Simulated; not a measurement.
# MnN2K2, PBE0: a self-consistent calculation at fixed positions

Program: an electronic-structure code (development build), plane waves with its own PAW datasets. The cell is a known structure type with other elements put in, at an estimated volume. It was generated, and needn't be a real material.

## Input

Lengths are in Å, energies in eV and positions fractional. Keys for the starting density, mixing and convergence are left out.

```yaml
crystal:
  lattice:
    - [-4.175015, 0.0, 0.0]
    - [0.0, -4.321596, 4.321596]
    - [0.0, 4.321596, 4.321596]
  atoms:
    - { symbol: Mn, position: [0.0, 0.0, 0.0], spin: 3.15 }
    - { symbol: "N", position: [0.0, 0.75, 0.25], spin: 0.0 }
    - { symbol: "N", position: [0.0, 0.25, 0.75], spin: 0.0 }
    - { symbol: K, position: [0.5, 0.233, 0.233], spin: 0.0 }
    - { symbol: K, position: [0.5, 0.767, 0.767], spin: 0.0 }
  symmetry: { detect: false, time_reversal: true }
kpoints:
  mp_grid: { grid: [3, 2, 2], shift: [0, 0, 0] }
magnetization:
  spin_polarized: true
scf:
  occupations: { method: gaussian, width: 0.0221 }
hamiltonian:
  pseudopotentials: { kind: paw }
  xc: pbe0
basis:
  ecutwfc: 420
```

## Result

The hybrid ran on the mesh above. Its free energy and density were then corrected to a 4×3×3 mesh, by adding the change that a PBE run showed between the two meshes.

- Free energy: -7736.7697 eV per cell, -1547.3539 eV per atom (its zero depends on the PAW datasets)
- Valence electrons: 43
- k-points at the start of the run: 8
- Spin: collinear
- Total spin moment of the cell: about 2.5 μB

Electrons near each atom are the smooth valence density's integral over a sphere (radii in Å: Mn 1.40, N 1.02, K 1.40). The spheres may overlap, only waves up to 11 Å⁻¹ are summed, and the values aren't ionic charges. The spin moments are the program's own, from other spheres that don't overlap.

| Atom | Electrons | Spin moment, μB |
|---|---|---|
| Mn 1 | 14.02 | 3.95 |
| N 2 | 4.37 | -0.89 |
| N 3 | 4.34 | -1.19 |
| K 4 | 7.83 | 0.04 |
| K 5 | 7.83 | 0.04 |

Long-wave Fourier components of the smooth valence density, as its integral over the cell times exp(-iG·r), in electrons:

| h k l | d, Å | Re | Im |
|---|---|---|---|
| 0 0 1 | 6.112 | 15.0 | -0.05 |
| 0 1 0 | 6.112 | 15.0 | 0.05 |
| 0 1 1 | 4.322 | 8.33 | 0.00 |
| 0 1 -1 | 4.322 | 16.4 | 0.03 |
| 1 0 0 | 4.175 | 7.91 | 0.00 |
| 1 0 1 | 3.447 | 9.75 | -0.16 |
| 1 0 -1 | 3.447 | 9.75 | 0.16 |
| 1 1 0 | 3.447 | 9.75 | 0.16 |
| 1 -1 0 | 3.447 | 9.75 | -0.16 |
| 0 0 2 | 3.056 | -6.28 | 0.03 |
| 0 2 0 | 3.056 | -6.28 | -0.03 |
| 1 1 1 | 3.003 | 26.9 | 0.00 |
| 1 1 -1 | 3.003 | -6.67 | 0.05 |
| 1 -1 1 | 3.003 | -6.67 | -0.05 |

This state isn't known to be the ground state.
